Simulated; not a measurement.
# GaBaGeH, a composed functional: a self-consistent calculation at fixed positions

Program: an electronic-structure code (development build), plane waves with its own PAW datasets. The cell is strained, with displaced atoms. It was generated, and needn't be a real material.

## Input

Lengths are in Å, energies in eV and positions fractional. Keys for the starting density, mixing and convergence are left out.

```yaml
crystal:
  lattice:
    - [2.177338, 3.84839, -0.0504]
    - [-2.256178, 3.893908, -0.022858]
    - [-0.033162, -0.050927, 5.399659]
  atoms:
    - { symbol: Ga, position: [0.700941, 0.651847, 0.547806] }
    - { symbol: Ba, position: [0.991578, 0.968535, 0.017814] }
    - { symbol: Ge, position: [0.349757, 0.293251, 0.489706] }
    - { symbol: H, position: [0.704931, 0.646141, 0.874252] }
kpoints:
  mp_grid: { grid: [3, 3, 2], shift: [0, 0, 0] }
magnetization:
  spin_polarized: false
scf:
  occupations: { method: methfessel_paxton, width: 0.0528 }
hamiltonian:
  pseudopotentials: { kind: paw }
  xc: { exchange: pbesol, correlation: pbesol, exx: { coeff: 0.379 } }
basis:
  ecutwfc: 420
```

## Result

The hybrid ran on the mesh above. Its free energy and density were then corrected to a 5×5×4 mesh, by adding the change that a PBEsol run showed between the two meshes.

- Free energy: -13957.2321 eV per cell, -3489.3080 eV per atom (its zero depends on the PAW datasets)
- Valence electrons: 38
- k-points at the start of the run: 10
- Spin: not polarised

Electrons near each atom are the smooth valence density's integral over a sphere (radii in Å: Ga 1.40, Ba 1.40, Ge 1.40, H 0.66). The spheres may overlap, only waves up to 11 Å⁻¹ are summed, and the values aren't ionic charges.

| Atom | Electrons |
|---|---|
| Ga 1 | 12.03 |
| Ba 2 | 7.32 |
| Ge 3 | 12.94 |
| H 4 | 0.67 |

Long-wave Fourier components of the smooth valence density, as its integral over the cell times exp(-iG·r), in electrons:

| h k l | d, Å | Re | Im |
|---|---|---|---|
| 0 0 1 | 5.399 | -15.7 | 2.45 |
| 0 1 0 | 3.881 | -4.59 | -0.74 |
| 1 1 0 | 3.870 | -8.75 | 1.09 |
| 1 0 0 | 3.813 | -4.96 | 1.81 |
| 1 1 -1 | 3.174 | 11.6 | 1.76 |
| 0 1 1 | 3.154 | 7.83 | 1.35 |
| 0 1 -1 | 3.149 | 14.4 | 5.65 |
| 1 0 -1 | 3.144 | 15.7 | 1.32 |
| 1 1 1 | 3.117 | 17.9 | -2.19 |
| 1 0 1 | 3.085 | 8.18 | -0.69 |
| 0 0 2 | 2.699 | 18.5 | -3.55 |
| 1 2 0 | 2.250 | 16.9 | 3.55 |
| 1 1 -2 | 2.234 | -3.44 | 0.22 |
| 1 0 -2 | 2.224 | -9.20 | -0.44 |

This state isn't known to be the ground state.
